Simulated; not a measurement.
# As2Pr2Cs2Se6, a composed functional: a self-consistent calculation at fixed positions

Program: an electronic-structure code (development build), plane waves with its own PAW datasets. The cell is a known structure type with other elements put in, at an estimated volume. It was generated, and needn't be a real material.

## Input

Lengths are in Å, energies in eV and positions fractional. Keys for the starting density, mixing and convergence are left out.

```yaml
crystal:
  lattice:
    - [4.282729, 0.0, 0.0]
    - [2.141365, -7.76885, 0.0]
    - [0.0, 0.0, -11.099302]
  atoms:
    - { symbol: As, position: [0.45597, 0.08806, 0.75] }
    - { symbol: As, position: [0.54403, 0.91194, 0.25] }
    - { symbol: Pr, position: [0.0, 0.0, 0.0] }
    - { symbol: Pr, position: [0.0, 0.0, 0.5] }
    - { symbol: Cs, position: [0.74318, 0.51364, 0.75] }
    - { symbol: Cs, position: [0.25682, 0.48636, 0.25] }
    - { symbol: Se, position: [0.37525, 0.2495, 0.95087] }
    - { symbol: Se, position: [0.62475, 0.7505, 0.45087] }
    - { symbol: Se, position: [0.62475, 0.7505, 0.04913] }
    - { symbol: Se, position: [0.37525, 0.2495, 0.54913] }
    - { symbol: Se, position: [0.0619, 0.8762, 0.75] }
    - { symbol: Se, position: [0.9381, 0.1238, 0.25] }
kpoints:
  mp_grid: { grid: [4, 3, 2], shift: [0.5, 0.0, 0.0] }
magnetization:
  spin_polarized: false
scf:
  occupations: { method: fermi_dirac, width: 0.0461 }
  lower_state_search: "off"
hamiltonian:
  pseudopotentials: { kind: paw }
  xc: { exchange: slater, correlation: pbe }
total_charge: 1
basis:
  ecutwfc: 420
```

## Result

- Free energy: -65814.9610 eV per cell, -5484.5801 eV per atom (its zero depends on the PAW datasets)
- Energy extrapolated to zero smearing: -65814.8027 eV per cell
- Valence electrons: 169
- k-points at the start of the run: 12
- Spin: not polarised

Electrons near each atom are the smooth valence density's integral over a sphere (radii in Å: As 1.40, Pr 1.40, Cs 1.40, Se 1.40). The spheres may overlap, only waves up to 11 Å⁻¹ are summed, and the values aren't ionic charges.

| Atom | Electrons |
|---|---|
| As 1 | 13.82 |
| As 2 | 13.82 |
| Pr 3 | 10.35 |
| Pr 4 | 10.35 |
| Cs 5 | 6.65 |
| Cs 6 | 6.65 |
| Se 7 | 14.92 |
| Se 8 | 14.92 |
| Se 9 | 14.92 |
| Se 10 | 14.92 |
| Se 11 | 14.92 |
| Se 12 | 14.92 |

Long-wave Fourier components of the smooth valence density, as its integral over the cell times exp(-iG·r), in electrons:

| h k l | d, Å | Re | Im |
|---|---|---|---|
| 0 1 0 | 7.769 | 52.7 | 0.00 |
| 0 1 1 | 6.365 | 10.2 | 0.00 |
| 0 1 -1 | 6.365 | -10.2 | 0.00 |
| 0 0 2 | 5.550 | -1.03 | 0.00 |
| 0 1 2 | 4.516 | -11.8 | 0.00 |
| 0 1 -2 | 4.516 | -11.8 | 0.00 |
| 1 0 0 | 4.129 | -19.9 | 0.00 |
| 1 1 0 | 4.129 | -19.9 | 0.00 |
| 0 2 0 | 3.884 | -15.5 | 0.00 |
| 1 0 1 | 3.870 | 17.4 | 0.00 |
| 1 0 -1 | 3.870 | -17.4 | 0.00 |
| 1 1 1 | 3.870 | -17.4 | 0.00 |
| 1 1 -1 | 3.870 | 17.4 | 0.00 |
| 0 2 1 | 3.666 | -3.00 | 0.00 |

This state isn't known to be the ground state.
